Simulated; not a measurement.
# GdGePd2, r2SCANh: a self-consistent calculation at fixed positions

Program: an electronic-structure code (development build), plane waves with its own PAW datasets. The cell is a known structure type with other elements put in, then strained and with its atoms displaced. It was generated, and needn't be a real material.

## Input

Lengths are in Å, energies in eV and positions fractional. Keys for the starting density, mixing and convergence are left out.

```yaml
crystal:
  lattice:
    - [0.01779, 3.273648, 3.374776]
    - [3.363165, 0.009013, 3.383553]
    - [3.349129, 3.268389, 0.02305]
  atoms:
    - { symbol: Gd, position: [0.52471, 0.49635, 0.524269], spin: 7.0 }
    - { symbol: Ge, position: [0.007676, 0.997063, 0.02108], spin: 0.0 }
    - { symbol: Pd, position: [0.280692, 0.21868, 0.253316], spin: 1.0 }
    - { symbol: Pd, position: [0.724224, 0.773025, 0.734617], spin: 1.0 }
kpoints:
  mp_grid: { grid: [3, 3, 3], shift: [0, 0, 0] }
magnetization:
  spin_polarized: true
scf:
  occupations: { method: fermi_dirac }
hamiltonian:
  pseudopotentials: { kind: paw }
  xc: r2scanh
basis:
  ecutwfc: 500
```

## Result

The hybrid ran on the mesh above. Its free energy and density were then corrected to a 5×5×5 mesh, by adding the change that an r2SCAN run showed between the two meshes.

- Free energy: -27621.2287 eV per cell, -6905.3072 eV per atom (its zero depends on the PAW datasets)
- Valence electrons: 68
- k-points at the start of the run: 14
- Spin: collinear
- Total spin moment of the cell: about 7.1 μB

Electrons near each atom are the smooth valence density's integral over a sphere (radii in Å: Gd 1.40, Ge 1.40, Pd 1.40). The spheres may overlap, only waves up to 11 Å⁻¹ are summed, and the values aren't ionic charges. The spin moments are the program's own, from other spheres that don't overlap.

| Atom | Electrons | Spin moment, μB |
|---|---|---|
| Gd 1 | 15.78 | 7.04 |
| Ge 2 | 12.86 | 0.02 |
| Pd 3 | 17.38 | 0.04 |
| Pd 4 | 17.41 | 0.04 |

Long-wave Fourier components of the smooth valence density, as its integral over the cell times exp(-iG·r), in electrons:

| h k l | d, Å | Re | Im |
|---|---|---|---|
| 1 1 1 | 3.860 | 0.65 | 1.85 |
| 0 1 0 | 3.846 | 3.19 | 0.03 |
| 1 0 0 | 3.833 | -6.22 | 1.47 |
| 0 0 1 | 3.825 | -3.05 | 0.39 |
| 1 1 0 | 3.368 | -3.88 | -2.09 |
| 0 1 1 | 3.347 | -3.71 | -4.27 |
| 1 0 1 | 3.267 | -3.69 | -5.77 |
| 1 2 1 | 2.385 | 34.7 | -1.89 |
| 1 0 -1 | 2.363 | 34.7 | -0.32 |
| 2 1 1 | 2.350 | 33.2 | -4.53 |
| 0 1 -1 | 2.340 | 33.8 | 2.40 |
| 1 1 2 | 2.339 | 33.2 | -4.15 |
| 1 -1 0 | 2.337 | 33.2 | -2.67 |
| 2 2 1 | 2.032 | 0.05 | 1.20 |

This state isn't known to be the ground state.
